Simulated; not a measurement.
# Sb4S4As4, a composed functional: a self-consistent calculation at fixed positions

Program: an electronic-structure code (development build), plane waves with its own PAW datasets. The cell is a known structure type with other elements put in, then strained and with its atoms displaced. It was generated, and needn't be a real material.

## Input

Lengths are in Å, energies in eV and positions fractional. Keys for the starting density, mixing and convergence are left out.

```yaml
crystal:
  lattice:
    - [7.531224, -0.078515, -0.08271]
    - [-0.094962, 9.03154, -0.118646]
    - [-0.041355, -0.049049, 3.736676]
  atoms:
    - { symbol: Sb, position: [0.134836, 0.139005, 0.297338] }
    - { symbol: Sb, position: [0.858585, 0.866404, 0.721594] }
    - { symbol: Sb, position: [0.647672, 0.371615, 0.223563] }
    - { symbol: Sb, position: [0.352112, 0.648285, 0.779588] }
    - { symbol: S, position: [0.789703, 0.028517, 0.26648] }
    - { symbol: S, position: [0.20247, 0.959444, 0.75267] }
    - { symbol: S, position: [0.29831, 0.450992, 0.222172] }
    - { symbol: S, position: [0.708685, 0.531091, 0.745679] }
    - { symbol: As, position: [0.468597, 0.824483, 0.254038] }
    - { symbol: As, position: [0.515043, 0.175751, 0.748974] }
    - { symbol: As, position: [0.97402, 0.679122, 0.248989] }
    - { symbol: As, position: [0.009172, 0.319085, 0.723539] }
kpoints:
  mp_grid: { grid: [3, 2, 5], shift: [0.5, 0.0, 0.0] }
magnetization:
  spin_polarized: false
scf:
  occupations: { method: fermi_dirac }
  lower_state_search: "off"
hamiltonian:
  pseudopotentials: { kind: paw }
  xc: { exchange: slater, correlation: pbe }
basis:
  ecutwfc: 420
```

## Result

- Free energy: -47466.9392 eV per cell, -3955.5783 eV per atom (its zero depends on the PAW datasets)
- Energy extrapolated to zero smearing: -47466.7985 eV per cell
- Valence electrons: 144
- k-points at the start of the run: 16
- Spin: not polarised

Electrons near each atom are the smooth valence density's integral over a sphere (radii in Å: Sb 1.40, S 1.32, As 1.40). The spheres may overlap, only waves up to 11 Å⁻¹ are summed, and the values aren't ionic charges.

| Atom | Electrons |
|---|---|
| Sb 1 | 13.18 |
| Sb 2 | 13.24 |
| Sb 3 | 13.21 |
| Sb 4 | 13.13 |
| S 5 | 5.32 |
| S 6 | 5.26 |
| S 7 | 5.19 |
| S 8 | 5.35 |
| As 9 | 13.90 |
| As 10 | 13.75 |
| As 11 | 13.81 |
| As 12 | 13.86 |

Long-wave Fourier components of the smooth valence density, as its integral over the cell times exp(-iG·r), in electrons:

| h k l | d, Å | Re | Im |
|---|---|---|---|
| 0 1 0 | 9.028 | 1.09 | 0.54 |
| 1 0 0 | 7.529 | 1.32 | 0.51 |
| 1 -1 0 | 5.844 | 1.15 | -0.97 |
| 1 1 0 | 5.722 | 3.80 | -2.48 |
| 0 2 0 | 4.514 | -22.8 | 1.80 |
| 1 -2 0 | 3.908 | 20.7 | 3.72 |
| 1 2 0 | 3.835 | -22.3 | 2.59 |
| 2 0 0 | 3.764 | 22.7 | 4.40 |
| 0 0 1 | 3.735 | -3.21 | 0.14 |
| 2 -1 0 | 3.501 | 39.2 | 2.45 |
| 0 1 -1 | 3.484 | -12.4 | 1.27 |
| 2 1 0 | 3.448 | -35.4 | -1.15 |
| 0 1 1 | 3.419 | 1.79 | 3.87 |
| 1 0 -1 | 3.376 | -6.73 | -0.15 |

This state isn't known to be the ground state.
